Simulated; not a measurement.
# CdNa4P2, HSE06: a self-consistent calculation at fixed positions

Program: an electronic-structure code (development build), plane waves with its own PAW datasets. The cell is strained, with displaced atoms. It was generated, and needn't be a real material.

## Input

Lengths are in Å, energies in eV and positions fractional. Keys for the starting density, mixing and convergence are left out.

```yaml
crystal:
  lattice:
    - [2.842463, 4.910848, -0.085604]
    - [-2.906236, 4.947667, -0.035061]
    - [-2.965004, 1.551191, 9.066964]
  atoms:
    - { symbol: Cd, position: [0.996918, 0.993597, 0.000334] }
    - { symbol: Na, position: [0.39429, 0.216448, 0.181368] }
    - { symbol: Na, position: [0.606472, 0.770719, 0.830522] }
    - { symbol: P, position: [0.089108, 0.82208, 0.264439] }
    - { symbol: P, position: [0.90889, 0.171466, 0.736821] }
    - { symbol: Na, position: [0.202445, 0.586314, 0.61626] }
    - { symbol: Na, position: [0.800788, 0.40943, 0.379111] }
kpoints:
  mp_grid: { grid: [3, 3, 1], shift: [0, 0, 0] }
magnetization:
  spin_polarized: false
scf:
  occupations: { method: fermi_dirac }
hamiltonian:
  pseudopotentials: { kind: paw }
  xc: hse06
basis:
  ecutwfc: 420
```

## Result

The hybrid ran on the mesh above. Its free energy and density were then corrected to a 4×4×2 mesh, by adding the change that a PBE run showed between the two meshes.

- Free energy: -15717.9481 eV per cell, -2245.4212 eV per atom (its zero depends on the PAW datasets)
- Valence electrons: 66
- k-points at the start of the run: 5
- Spin: not polarised

Electrons near each atom are the smooth valence density's integral over a sphere (radii in Å: Cd 1.40, Na 1.40, P 1.39). The spheres may overlap, only waves up to 11 Å⁻¹ are summed, and the values aren't ionic charges.

| Atom | Electrons |
|---|---|
| Cd 1 | 18.87 |
| Na 2 | 8.13 |
| Na 3 | 8.13 |
| P 4 | 4.28 |
| P 5 | 4.27 |
| Na 6 | 8.11 |
| Na 7 | 8.11 |

Long-wave Fourier components of the smooth valence density, as its integral over the cell times exp(-iG·r), in electrons:

| h k l | d, Å | Re | Im |
|---|---|---|---|
| 0 0 1 | 9.059 | 13.3 | -0.49 |
| 0 1 1 | 4.914 | 15.0 | 0.82 |
| 1 1 0 | 4.870 | 15.5 | 0.76 |
| 1 0 0 | 4.834 | 15.6 | 0.34 |
| 0 1 0 | 4.683 | 9.55 | 0.67 |
| 1 0 -1 | 4.682 | 9.70 | 0.82 |
| 1 1 1 | 4.596 | 10.8 | 0.79 |
| 0 0 2 | 4.529 | 1.68 | 0.70 |
| 1 1 -1 | 4.037 | 5.64 | -0.24 |
| 0 1 2 | 4.030 | 5.74 | 1.25 |
| 1 0 1 | 3.942 | 5.06 | 0.80 |
| 1 0 -2 | 3.706 | 37.8 | 0.73 |
| 0 1 -1 | 3.672 | 37.8 | 1.56 |
| 1 1 2 | 3.607 | 38.0 | 0.68 |

This state isn't known to be the ground state.
